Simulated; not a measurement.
# Cd10Sn3, r2SCAN: a self-consistent calculation at fixed positions

Program: an electronic-structure code (development build), plane waves with its own PAW datasets. The cell is a crystal's, with a point defect. It was generated, and needn't be a real material.

## Input

Lengths are in Å, energies in eV and positions fractional. Keys for the starting density, mixing and convergence are left out.

```yaml
crystal:
  lattice:
    - [-0.021675, 6.129603, -0.147857]
    - [7.717442, -3.092383, 0.109476]
    - [0.873226, 0.15959, -6.841144]
  atoms:
    - { symbol: Cd, position: [0.194694, 0.194904, 0.556455] }
    - { symbol: Cd, position: [0.984698, 0.795994, 0.931313] }
    - { symbol: Cd, position: [0.804627, 0.790559, 0.441714] }
    - { symbol: Cd, position: [0.99991, 0.193416, 0.059644] }
    - { symbol: Cd, position: [0.821042, 0.448536, 0.702343] }
    - { symbol: Cd, position: [0.375627, 0.556611, 0.808465] }
    - { symbol: Cd, position: [0.180469, 0.559422, 0.291618] }
    - { symbol: Cd, position: [0.64243, 0.44351, 0.19918] }
    - { symbol: Cd, position: [0.597764, 0.98761, 0.769701] }
    - { symbol: Cd, position: [0.385849, 0.000759, 0.25465] }
    - { symbol: Sn, position: [0.430069, 0.22977, 0.92179] }
    - { symbol: Sn, position: [0.585587, 0.773711, 0.060515] }
    - { symbol: Sn, position: [0.807981, 0.241304, 0.431981] }
kpoints:
  mp_grid: { grid: [3, 3, 3], shift: [0.5, 0.0, 0.5] }
magnetization:
  spin_polarized: false
scf:
  occupations: { method: gaussian, width: 0.133 }
  lower_state_search: "off"
hamiltonian:
  pseudopotentials: { kind: paw }
  xc: r2scan
basis:
  ecutwfc: 500
```

## Result

- Free energy: -100792.9969 eV per cell, -7753.3075 eV per atom (its zero depends on the PAW datasets)
- Energy extrapolated to zero smearing: -100792.9772 eV per cell
- Valence electrons: 242
- k-points at the start of the run: 14
- Spin: not polarised

Electrons near each atom are the smooth valence density's integral over a sphere (radii in Å: Cd 1.40, Sn 1.40). The spheres may overlap, only waves up to 11 Å⁻¹ are summed, and the values aren't ionic charges.

| Atom | Electrons |
|---|---|
| Cd 1 | 18.71 |
| Cd 2 | 18.75 |
| Cd 3 | 18.61 |
| Cd 4 | 18.73 |
| Cd 5 | 18.80 |
| Cd 6 | 18.74 |
| Cd 7 | 18.72 |
| Cd 8 | 18.79 |
| Cd 9 | 18.84 |
| Cd 10 | 18.71 |
| Sn 11 | 12.48 |
| Sn 12 | 12.57 |
| Sn 13 | 12.46 |

Long-wave Fourier components of the smooth valence density, as its integral over the cell times exp(-iG·r), in electrons:

| h k l | d, Å | Re | Im |
|---|---|---|---|
| 0 1 0 | 7.649 | -5.74 | -9.54 |
| 0 0 1 | 6.839 | 14.4 | -3.72 |
| 1 -1 0 | 5.711 | 6.38 | 1.44 |
| 1 0 0 | 5.660 | -5.57 | 13.5 |
| 0 1 1 | 5.440 | 4.73 | 11.1 |
| 0 1 -1 | 4.814 | 0.32 | 10.5 |
| 1 0 1 | 4.566 | -20.8 | -9.73 |
| 1 -1 -1 | 4.386 | 11.0 | -5.48 |
| 1 -1 1 | 4.381 | -0.99 | 6.97 |
| 1 0 -1 | 4.181 | -5.74 | -1.65 |
| 1 -2 0 | 3.944 | 3.53 | -7.86 |
| 1 1 0 | 3.894 | -19.2 | -6.54 |
| 0 2 0 | 3.824 | -0.91 | -3.61 |
| 1 1 1 | 3.580 | 5.66 | -0.08 |

This state isn't known to be the ground state.
